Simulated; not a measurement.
# AlTmAg2, PBE: a self-consistent calculation at fixed positions

Program: an electronic-structure code (development build), plane waves with its own PAW datasets. The cell is a known structure type with other elements put in, then strained and with its atoms displaced. It was generated, and needn't be a real material.

## Input

Lengths are in Å, energies in eV and positions fractional. Keys for the starting density, mixing and convergence are left out.

```yaml
crystal:
  lattice:
    - [0.033323, 3.095424, 3.277534]
    - [3.29686, -0.072656, 3.383513]
    - [3.17503, 3.079572, 0.049174]
  atoms:
    - { symbol: Al, position: [0.997369, 0.006821, 0.996966] }
    - { symbol: Tm, position: [0.482352, 0.519764, 0.493868] }
    - { symbol: Ag, position: [0.233308, 0.249642, 0.24975] }
    - { symbol: Ag, position: [0.739614, 0.779508, 0.758103] }
kpoints:
  mp_grid: { grid: [5, 5, 5], shift: [0.0, 0.5, 0.0] }
magnetization:
  spin_polarized: false
scf:
  occupations: { method: fermi_dirac }
  lower_state_search: "off"
hamiltonian:
  pseudopotentials: { kind: paw }
  xc: pbe
basis:
  ecutwfc: 420
```

## Result

- Free energy: -28630.1191 eV per cell, -7157.5298 eV per atom (its zero depends on the PAW datasets)
- Energy extrapolated to zero smearing: -28629.9146 eV per cell
- Valence electrons: 64
- k-points at the start of the run: 63
- Spin: not polarised

Electrons near each atom are the smooth valence density's integral over a sphere (radii in Å: Al 1.40, Tm 1.40, Ag 1.40). The spheres may overlap, only waves up to 11 Å⁻¹ are summed, and the values aren't ionic charges.

| Atom | Electrons |
|---|---|
| Al 1 | 2.23 |
| Tm 2 | 21.19 |
| Ag 3 | 18.35 |
| Ag 4 | 18.37 |

Long-wave Fourier components of the smooth valence density, as its integral over the cell times exp(-iG·r), in electrons:

| h k l | d, Å | Re | Im |
|---|---|---|---|
| 0 1 0 | 3.825 | -13.9 | 1.92 |
| 1 1 1 | 3.709 | -20.6 | -0.33 |
| 1 0 0 | 3.666 | -15.8 | -1.88 |
| 0 0 1 | 3.639 | -15.7 | -0.68 |
| 1 1 0 | 3.303 | -9.35 | -0.07 |
| 0 1 1 | 3.216 | -9.08 | 1.63 |
| 1 0 1 | 3.123 | -9.33 | 0.86 |
| 1 2 1 | 2.360 | 33.0 | -3.74 |
| 0 1 -1 | 2.288 | 32.4 | -3.42 |
| 1 -1 0 | 2.271 | 31.7 | 6.44 |
| 1 0 -1 | 2.252 | 32.0 | 3.04 |
| 2 1 1 | 2.250 | 31.7 | 2.77 |
| 1 1 2 | 2.210 | 31.2 | -0.23 |
| 1 2 0 | 2.018 | -15.2 | 1.96 |

This state isn't known to be the ground state.
